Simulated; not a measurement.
# IrTi, a composed functional: a self-consistent calculation at fixed positions

Program: an electronic-structure code (development build), plane waves with its own PAW datasets. The cell is a known structure type with other elements put in, at an estimated volume. It was generated, and needn't be a real material.

## Input

Lengths are in Å, energies in eV and positions fractional. Keys for the starting density, mixing and convergence are left out.

```yaml
crystal:
  lattice:
    - [3.124752, 0.0, 0.0]
    - [0.0, 3.124752, 0.0]
    - [0.0, 0.0, 3.124752]
  atoms:
    - { symbol: Ir, position: [0.0, 0.0, 0.0] }
    - { symbol: Ti, position: [0.5, 0.5, 0.5] }
kpoints:
  mp_grid: { grid: [6, 6, 6], shift: [0.5, 0.5, 0.5] }
magnetization:
  spin_polarized: false
scf:
  occupations: { method: fermi_dirac }
  lower_state_search: "off"
hamiltonian:
  pseudopotentials: { kind: paw }
  xc: { exchange: { rpbe: 0.14, b88: 0.86 }, correlation: pbesol }
basis:
  ecutwfc: 420
```

## Result

- Free energy: -14496.7402 eV per cell, -7248.3701 eV per atom (its zero depends on the PAW datasets)
- Energy extrapolated to zero smearing: -14496.6810 eV per cell
- Valence electrons: 29
- k-points at the start of the run: 10
- Spin: not polarised

Electrons near each atom are the smooth valence density's integral over a sphere (radii in Å: Ir 1.40, Ti 1.40). The spheres may overlap, only waves up to 11 Å⁻¹ are summed, and the values aren't ionic charges.

| Atom | Electrons |
|---|---|
| Ir 1 | 16.09 |
| Ti 2 | 11.16 |

Long-wave Fourier components of the smooth valence density, as its integral over the cell times exp(-iG·r), in electrons:

| h k l | d, Å | Re | Im |
|---|---|---|---|
| 0 0 1 | 3.125 | 2.83 | 0.00 |
| 0 1 0 | 3.125 | 2.83 | 0.00 |
| 1 0 0 | 3.125 | 2.83 | 0.00 |
| 0 1 1 | 2.209 | 12.1 | 0.00 |
| 0 1 -1 | 2.209 | 12.1 | 0.00 |
| 1 0 1 | 2.209 | 12.1 | 0.00 |
| 1 0 -1 | 2.209 | 12.1 | 0.00 |
| 1 1 0 | 2.209 | 12.1 | 0.00 |
| 1 -1 0 | 2.209 | 12.1 | 0.00 |
| 1 1 1 | 1.804 | 0.41 | 0.00 |
| 1 1 -1 | 1.804 | 0.41 | 0.00 |
| 1 -1 1 | 1.804 | 0.41 | 0.00 |
| 1 -1 -1 | 1.804 | 0.41 | 0.00 |
| 0 0 2 | 1.562 | 6.46 | 0.00 |

This state isn't known to be the ground state.
